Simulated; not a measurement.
# S4Cs2Fe2, r2SCAN +U: a self-consistent calculation at fixed positions

Program: an electronic-structure code (development build), plane waves with its own PAW datasets. The cell matches entry 1534325 of the Crystallography Open Database, at 0.988 times its volume per atom.

## Input

Lengths are in Å, energies in eV and positions fractional. Keys for the starting density, mixing and convergence are left out.

```yaml
crystal:
  lattice:
    - [-3.55091032, 5.93644474, 2.69928947]
    - [3.55091032, -5.93644474, 2.69928947]
    - [3.55091032, 5.93644474, -2.69928947]
  atoms:
    - { symbol: S, position: [0.0, 0.244, 0.244] }
    - { symbol: S, position: [0.0, 0.756, 0.756] }
    - { symbol: Cs, position: [0.329, 0.0, 0.329] }
    - { symbol: Cs, position: [0.671, 0.0, 0.671] }
    - { symbol: Fe, position: [0.242, 0.242, 0.0] }
    - { symbol: Fe, position: [0.758, 0.758, 0.0] }
    - { symbol: S, position: [0.651, 0.5, 0.151] }
    - { symbol: S, position: [0.349, 0.5, 0.849] }
kpoints:
  mp_grid: { grid: [4, 4, 3], shift: [0.0, 0.5, 0.5] }
magnetization:
  spin_polarized: true
scf:
  occupations: { method: fermi_dirac }
hamiltonian:
  pseudopotentials: { kind: paw }
  xc: r2scan
  hubbard:
    projectors: all-electron-ortho-atomic
    sites: [{ species: Fe, l: d, u_eff: 6.12 }]
basis:
  ecutwfc: 500
```

## Result

- Free energy: -23969.4330 eV per cell, -2996.1791 eV per atom (its zero depends on the PAW datasets)
- Energy extrapolated to zero smearing: -23969.4330 eV per cell
- Valence electrons: 74
- k-points at the start of the run: 24 (the crystal's symmetry wasn't imposed)
- Spin: collinear
- Total spin moment of the cell: about 0.0 μB

Electrons near each atom are the smooth valence density's integral over a sphere (radii in Å: S 1.32, Cs 1.40, Fe 1.40). The spheres may overlap, only waves up to 11 Å⁻¹ are summed, and the values aren't ionic charges. The spin moments are the program's own, from other spheres that don't overlap.

| Atom | Electrons | Spin moment, μB |
|---|---|---|
| S 1 | 5.52 | 0.00 |
| S 2 | 5.52 | 0.00 |
| Cs 3 | 6.68 | 0.00 |
| Cs 4 | 6.68 | 0.00 |
| Fe 5 | 15.81 | -3.66 |
| Fe 6 | 15.81 | 3.66 |
| S 7 | 5.46 | 0.00 |
| S 8 | 5.46 | 0.00 |

Long-wave Fourier components of the smooth valence density, as its integral over the cell times exp(-iG·r), in electrons:

| h k l | d, Å | Re | Im |
|---|---|---|---|
| 0 0 1 | 6.095 | 28.7 | 0.00 |
| 1 -1 0 | 6.095 | 28.7 | 0.00 |
| 1 -1 1 | 5.936 | 28.2 | 0.00 |
| 0 1 -1 | 4.914 | -0.27 | 0.00 |
| 1 0 0 | 4.914 | -0.27 | 0.00 |
| 0 1 0 | 4.298 | 3.40 | 0.00 |
| 1 0 -1 | 4.298 | 3.40 | 0.00 |
| 1 -1 -1 | 3.551 | 32.2 | 0.00 |
| 1 0 1 | 3.481 | -0.59 | 0.00 |
| 0 1 -2 | 3.481 | -0.59 | 0.00 |
| 1 -2 1 | 3.481 | -0.59 | 0.00 |
| 2 -1 0 | 3.481 | -0.59 | 0.00 |
| 1 -1 2 | 3.457 | 25.7 | 0.00 |
| 2 -2 1 | 3.457 | 25.7 | 0.00 |

This state isn't known to be the ground state.
